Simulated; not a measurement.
# N, PBE: a self-consistent calculation at fixed positions

Program: an electronic-structure code (development build), plane waves with its own PAW datasets. The system is an isolated atom, molecule or cluster in a periodic box.

## Input

Lengths are in Å, energies in eV and positions fractional. Keys for the starting density, mixing and convergence are left out.

```yaml
crystal:
  lattice:
    - [8.379926, 0.0, 0.0]
    - [0.0, 6.961738, 0.0]
    - [0.0, 0.0, 7.762727]
  atoms:
    - { symbol: "N", position: [0.023666, 0.481168, 0.331858] }
kpoints:
  mp_grid: { grid: [1, 1, 1], shift: [0.0, 0.0, 0.0] }
magnetization:
  spin_polarized: false
scf:
  occupations: { method: fermi_dirac }
  lower_state_search: "off"
hamiltonian:
  pseudopotentials: { kind: paw }
  xc: pbe
basis:
  ecutwfc: 420
```

## Result

- Free energy: -376.0225 eV per cell, -376.0225 eV per atom (its zero depends on the PAW datasets)
- Energy extrapolated to zero smearing: -375.8146 eV per cell
- Valence electrons: 5
- k-points at the start of the run: 1
- Spin: not polarised

Electrons near each atom are the smooth valence density's integral over a sphere (radii in Å: N 1.02). The spheres may overlap, only waves up to 11 Å⁻¹ are summed, and the values aren't ionic charges.

| Atom | Electrons |
|---|---|
| N 1 | 3.99 |

Long-wave Fourier components of the smooth valence density, as its integral over the cell times exp(-iG·r), in electrons:

| h k l | d, Å | Re | Im |
|---|---|---|---|
| 1 0 0 | 8.380 | 4.63 | -0.69 |
| 0 0 1 | 7.763 | -2.28 | -4.03 |
| 0 1 0 | 6.962 | -4.51 | -0.54 |
| 1 0 1 | 5.695 | -2.67 | -3.42 |
| 1 0 -1 | 5.695 | -1.55 | 4.05 |
| 1 1 0 | 5.355 | -4.26 | 0.13 |
| 1 -1 0 | 5.355 | -4.11 | 1.12 |
| 0 1 1 | 5.183 | 1.63 | 3.89 |
| 0 1 -1 | 5.183 | 2.49 | -3.40 |
| 1 1 1 | 4.408 | 2.05 | 3.39 |
| 1 1 -1 | 4.408 | 1.84 | -3.51 |
| 1 -1 1 | 4.408 | 2.79 | 2.81 |
| 1 -1 -1 | 4.408 | 0.97 | -3.84 |
| 2 0 0 | 4.190 | 3.70 | -1.13 |

This state isn't known to be the ground state.
